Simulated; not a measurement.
# Se4GeAuCu2, r2SCAN with spin-orbit coupling: a self-consistent calculation at fixed positions

Program: an electronic-structure code (development build), plane waves with its own PAW datasets. The cell is a known structure type with other elements put in, at an estimated volume. It was generated, and needn't be a real material.

## Input

Lengths are in Å, energies in eV and positions fractional. Keys for the starting density, mixing and convergence are left out.

```yaml
crystal:
  lattice:
    - [0.0, 5.670252, 0.0]
    - [5.670252, 0.0, 0.0]
    - [2.835126, 2.835126, -5.542194]
  atoms:
    - { symbol: Se, position: [0.39975, 0.39975, 0.7247] }
    - { symbol: Se, position: [0.60025, 0.12445, 0.2753] }
    - { symbol: Se, position: [0.87555, 0.87555, 0.7247] }
    - { symbol: Se, position: [0.12445, 0.60025, 0.2753] }
    - { symbol: Ge, position: [0.5, 0.5, 0.0] }
    - { symbol: Au, position: [0.0, 0.0, 0.0] }
    - { symbol: Cu, position: [0.75, 0.25, 0.5], spin: 1, spin_axis: [0.41446, 0.41446, -0.81021] }
    - { symbol: Cu, position: [0.25, 0.75, 0.5], spin: 1, spin_axis: [0.41446, 0.41446, -0.81021] }
kpoints:
  mp_grid: { grid: [4, 4, 3], shift: [0.5, 0.5, 0.5] }
magnetization:
  noncollinear: true
  spin_orbit: true
scf:
  occupations: { method: fermi_dirac }
hamiltonian:
  pseudopotentials: { kind: paw_fr }
  xc: r2scan
basis:
  ecutwfc: 500
```

## Result

- Free energy: -52598.9456 eV per cell, -6574.8682 eV per atom (its zero depends on the PAW datasets)
- Energy extrapolated to zero smearing: -52598.8842 eV per cell
- Valence electrons: 135
- k-points at the start of the run: 26
- Spin: spinor wavefunctions, with every site's spin moment under 0.01 μB

Electrons near each atom are the smooth valence density's integral over a sphere (radii in Å: Se 1.40, Ge 1.40, Au 1.40, Cu 1.40). The spheres may overlap, only waves up to 11 Å⁻¹ are summed, and the values aren't ionic charges.

| Atom | Electrons |
|---|---|
| Se 1 | 15.15 |
| Se 2 | 15.15 |
| Se 3 | 15.15 |
| Se 4 | 15.15 |
| Ge 5 | 12.90 |
| Au 6 | 17.79 |
| Cu 7 | 18.66 |
| Cu 8 | 18.66 |

Long-wave Fourier components of the smooth valence density, as its integral over the cell times exp(-iG·r), in electrons:

| h k l | d, Å | Re | Im |
|---|---|---|---|
| 0 0 1 | 5.542 | -15.2 | 0.00 |
| 0 1 0 | 5.048 | 1.28 | 0.00 |
| 0 1 1 | 5.048 | 1.28 | 0.00 |
| 1 0 0 | 5.048 | 1.28 | 0.00 |
| 1 0 1 | 5.048 | 1.28 | 0.00 |
| 1 1 1 | 4.010 | -6.84 | 0.00 |
| 1 -1 0 | 4.010 | -6.84 | 0.00 |
| 1 1 0 | 3.248 | 52.6 | 44.8 |
| 1 1 2 | 3.248 | 52.6 | -44.8 |
| 1 -1 1 | 3.248 | 52.6 | 44.8 |
| 1 -1 -1 | 3.248 | 52.6 | -44.8 |
| 0 1 2 | 3.096 | 5.24 | 0.00 |
| 0 1 -1 | 3.096 | 5.24 | 0.00 |
| 1 0 2 | 3.096 | 5.24 | 0.00 |

This state isn't known to be the ground state.
